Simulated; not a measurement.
# KB2O5Cu, r2SCAN +U: a self-consistent calculation at fixed positions

Program: an electronic-structure code (development build), plane waves with its own PAW datasets. The cell is a known structure type with other elements put in, then strained and with its atoms displaced. It was generated, and needn't be a real material.

## Input

Lengths are in Å, energies in eV and positions fractional. Keys for the starting density, mixing and convergence are left out.

```yaml
crystal:
  lattice:
    - [3.224333, 4.53562, 0.026382]
    - [3.189154, -4.510727, -0.012466]
    - [0.411574, -0.015105, -3.894431]
  atoms:
    - { symbol: K, position: [0.998586, 0.996098, 0.998127] }
    - { symbol: B, position: [0.492745, 0.874722, 0.611343] }
    - { symbol: B, position: [0.132365, 0.516037, 0.398436] }
    - { symbol: O, position: [0.23914, 0.760772, 0.503023] }
    - { symbol: O, position: [0.5457, 0.0893, 0.759936] }
    - { symbol: O, position: [0.912005, 0.453358, 0.24997] }
    - { symbol: O, position: [0.664028, 0.766018, 0.538988] }
    - { symbol: O, position: [0.239209, 0.332075, 0.45662] }
    - { symbol: Cu, position: [0.589474, 0.40695, 0.505227], spin: 1.0 }
kpoints:
  mp_grid: { grid: [4, 4, 5], shift: [0.5, 0.0, 0.0] }
magnetization:
  spin_polarized: true
scf:
  occupations: { method: fermi_dirac }
hamiltonian:
  pseudopotentials: { kind: paw }
  xc: r2scan
  hubbard:
    projectors: all-electron-ortho-atomic
    sites: [{ species: Cu, l: d, u_eff: 3.76 }]
basis:
  ecutwfc: 500
```

## Result

- Free energy: -11332.8581 eV per cell, -1259.2065 eV per atom (its zero depends on the PAW datasets)
- Energy extrapolated to zero smearing: -11332.8458 eV per cell
- Valence electrons: 64
- k-points at the start of the run: 40
- Spin: collinear
- Total spin moment of the cell: about 0.0 μB

Electrons near each atom are the smooth valence density's integral over a sphere (radii in Å: K 1.40, B 1.15, O 0.95, Cu 1.40). The spheres may overlap, only waves up to 11 Å⁻¹ are summed, and the values aren't ionic charges. The spin moments are the program's own, from other spheres that don't overlap.

| Atom | Electrons | Spin moment, μB |
|---|---|---|
| K 1 | 7.87 | 0.00 |
| B 2 | 5.68 | 0.00 |
| B 3 | 5.59 | 0.00 |
| O 4 | 6.02 | -0.01 |
| O 5 | 5.90 | -0.05 |
| O 6 | 5.85 | -0.08 |
| O 7 | 5.90 | -0.06 |
| O 8 | 5.85 | -0.09 |
| Cu 9 | 19.15 | 0.42 |

Eigenvalues of the Hubbard occupation matrices (spin up; spin down):

- Cu 9 3d: 0.86 0.98 0.99 0.99 0.99; 0.43 0.99 0.99 0.99 1.00

Long-wave Fourier components of the smooth valence density, as its integral over the cell times exp(-iG·r), in electrons:

| h k l | d, Å | Re | Im |
|---|---|---|---|
| 1 0 0 | 5.235 | -10.5 | 5.69 |
| 0 1 0 | 5.192 | -9.95 | -5.87 |
| 1 -1 0 | 4.523 | 3.82 | -10.1 |
| 0 0 1 | 3.895 | -26.9 | 0.63 |
| 0 1 1 | 3.258 | 18.4 | 12.3 |
| 1 0 1 | 3.251 | 17.9 | -12.5 |
| 1 1 0 | 3.190 | 8.55 | 0.65 |
| 1 0 -1 | 3.012 | 20.6 | 8.75 |
| 0 1 -1 | 2.991 | 20.3 | -7.72 |
| 1 -1 -1 | 2.964 | -2.98 | 7.25 |
| 1 -1 1 | 2.939 | -2.06 | 7.28 |
| 2 -1 0 | 2.735 | 6.30 | 13.2 |
| 1 -2 0 | 2.717 | 7.10 | 13.4 |
| 2 0 0 | 2.617 | 6.21 | -16.2 |

This state isn't known to be the ground state.
